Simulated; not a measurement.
# Hg4BaAs2, PBE with spin-orbit coupling: a self-consistent calculation at fixed positions

Program: an electronic-structure code (development build), plane waves with its own PAW datasets. The cell is a known structure type with other elements put in, then strained and with its atoms displaced. It was generated, and needn't be a real material.

## Input

Lengths are in Å, energies in eV and positions fractional. Keys for the starting density, mixing and convergence are left out.

```yaml
crystal:
  lattice:
    - [2.378993, 4.008747, -0.115884]
    - [-2.570757, 4.119462, -0.135924]
    - [0.102536, -2.989533, 9.356884]
  atoms:
    - { symbol: Hg, position: [0.160622, 0.184162, 0.46767] }
    - { symbol: Hg, position: [0.878666, 0.849658, 0.565567] }
    - { symbol: Hg, position: [0.457897, 0.510028, 0.338012] }
    - { symbol: Hg, position: [0.617682, 0.50911, 0.686043] }
    - { symbol: Ba, position: [0.95563, 0.031061, 0.022477] }
    - { symbol: As, position: [0.220949, 0.282935, 0.719441] }
    - { symbol: As, position: [0.78296, 0.731202, 0.238893] }
kpoints:
  mp_grid: { grid: [5, 4, 2], shift: [0.0, 0.5, 0.5] }
magnetization:
  noncollinear: true
  spin_orbit: true
scf:
  occupations: { method: gaussian, width: 0.0872 }
hamiltonian:
  pseudopotentials: { kind: paw_fr }
  xc: pbe
basis:
  ecutwfc: 420
```

## Result

- Free energy: -71082.0623 eV per cell, -10154.5803 eV per atom (its zero depends on the PAW datasets)
- Energy extrapolated to zero smearing: -71082.0518 eV per cell
- Valence electrons: 120
- k-points at the start of the run: 20
- Spin: spinor wavefunctions, with every site's spin moment under 0.01 μB

Electrons near each atom are the smooth valence density's integral over a sphere (radii in Å: Hg 1.40, Ba 1.40, As 1.40). The spheres may overlap, only waves up to 11 Å⁻¹ are summed, and the values aren't ionic charges.

| Atom | Electrons |
|---|---|
| Hg 1 | 18.77 |
| Hg 2 | 18.67 |
| Hg 3 | 18.60 |
| Hg 4 | 18.72 |
| Ba 5 | 7.32 |
| As 6 | 14.23 |
| As 7 | 13.91 |

Long-wave Fourier components of the smooth valence density, as its integral over the cell times exp(-iG·r), in electrons:

| h k l | d, Å | Re | Im |
|---|---|---|---|
| 0 0 1 | 9.260 | -46.4 | 3.57 |
| 0 0 2 | 4.630 | -10.9 | -10.8 |
| 0 1 0 | 4.236 | -14.2 | -0.55 |
| 0 1 -1 | 4.162 | -10.0 | 3.99 |
| 1 0 0 | 4.079 | 2.75 | 5.42 |
| 1 1 -1 | 4.048 | -0.09 | 4.12 |
| 1 0 -1 | 3.996 | -4.76 | 1.63 |
| 1 1 0 | 3.831 | -3.69 | -3.47 |
| 0 1 1 | 3.602 | 18.9 | 3.09 |
| 1 1 -2 | 3.599 | -1.56 | -4.41 |
| 1 0 1 | 3.516 | 2.03 | 8.66 |
| 0 1 -2 | 3.470 | 23.5 | -0.22 |
| 1 0 -2 | 3.361 | 6.91 | 2.60 |
| 1 1 1 | 3.184 | 7.63 | -0.82 |

This state isn't known to be the ground state.
